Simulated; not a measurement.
# C2RbN2S2, r2SCANh: a self-consistent calculation at fixed positions

Program: an electronic-structure code (development build), plane waves with its own PAW datasets. The cell is a known structure type with other elements put in, at an estimated volume. It was generated, and needn't be a real material.

## Input

Lengths are in Å, energies in eV and positions fractional. Keys for the starting density, mixing and convergence are left out.

```yaml
crystal:
  lattice:
    - [0.0, 4.302343, 0.0]
    - [5.789323, -2.151171, 0.0]
    - [0.630311, 0.0, -6.820416]
  atoms:
    - { symbol: C, position: [0.2597, 0.5194, 0.7739] }
    - { symbol: C, position: [0.7403, 0.4806, 0.2261] }
    - { symbol: Rb, position: [0.0, 0.0, 0.0] }
    - { symbol: "N", position: [0.358, 0.716, 0.8362] }
    - { symbol: "N", position: [0.642, 0.284, 0.1638] }
    - { symbol: S, position: [0.1269, 0.2538, 0.6778] }
    - { symbol: S, position: [0.8731, 0.7462, 0.3222] }
kpoints:
  mp_grid: { grid: [3, 2, 2], shift: [0, 0, 0] }
magnetization:
  spin_polarized: false
scf:
  occupations: { method: gaussian, width: 0.0143 }
hamiltonian:
  pseudopotentials: { kind: paw }
  xc: r2scanh
basis:
  ecutwfc: 500
```

## Result

The hybrid ran on the mesh above. Its free energy and density were then corrected to a 5×3×3 mesh, by adding the change that an r2SCAN run showed between the two meshes.

- Free energy: -6358.4611 eV per cell, -908.3516 eV per atom (its zero depends on the PAW datasets)
- Valence electrons: 39
- k-points at the start of the run: 8
- Spin: not polarised

Electrons near each atom are the smooth valence density's integral over a sphere (radii in Å: C 1.06, Rb 1.40, N 1.02, S 1.32). The spheres may overlap, only waves up to 11 Å⁻¹ are summed, and the values aren't ionic charges.

| Atom | Electrons |
|---|---|
| C 1 | 4.41 |
| C 2 | 4.41 |
| Rb 3 | 7.62 |
| N 4 | 5.07 |
| N 5 | 5.07 |
| S 6 | 5.45 |
| S 7 | 5.45 |

Long-wave Fourier components of the smooth valence density, as its integral over the cell times exp(-iG·r), in electrons:

| h k l | d, Å | Re | Im |
|---|---|---|---|
| 0 0 1 | 6.820 | 8.87 | 0.00 |
| 0 1 0 | 5.765 | -1.81 | 0.00 |
| 0 1 1 | 4.617 | 4.18 | 0.00 |
| 0 1 -1 | 4.216 | 4.74 | 0.00 |
| 1 -1 0 | 4.031 | 5.21 | 0.00 |
| 1 0 0 | 4.031 | 5.21 | 0.00 |
| 1 0 1 | 3.520 | 14.7 | 0.00 |
| 1 -1 -1 | 3.520 | 14.7 | 0.00 |
| 1 0 -1 | 3.422 | -13.1 | 0.00 |
| 1 -1 1 | 3.422 | -13.1 | 0.00 |
| 0 0 2 | 3.410 | -7.24 | 0.00 |
| 0 1 2 | 3.061 | -1.16 | 0.00 |
| 0 2 0 | 2.882 | -3.02 | 0.00 |
| 1 1 0 | 2.866 | 6.95 | 0.00 |

This state isn't known to be the ground state.
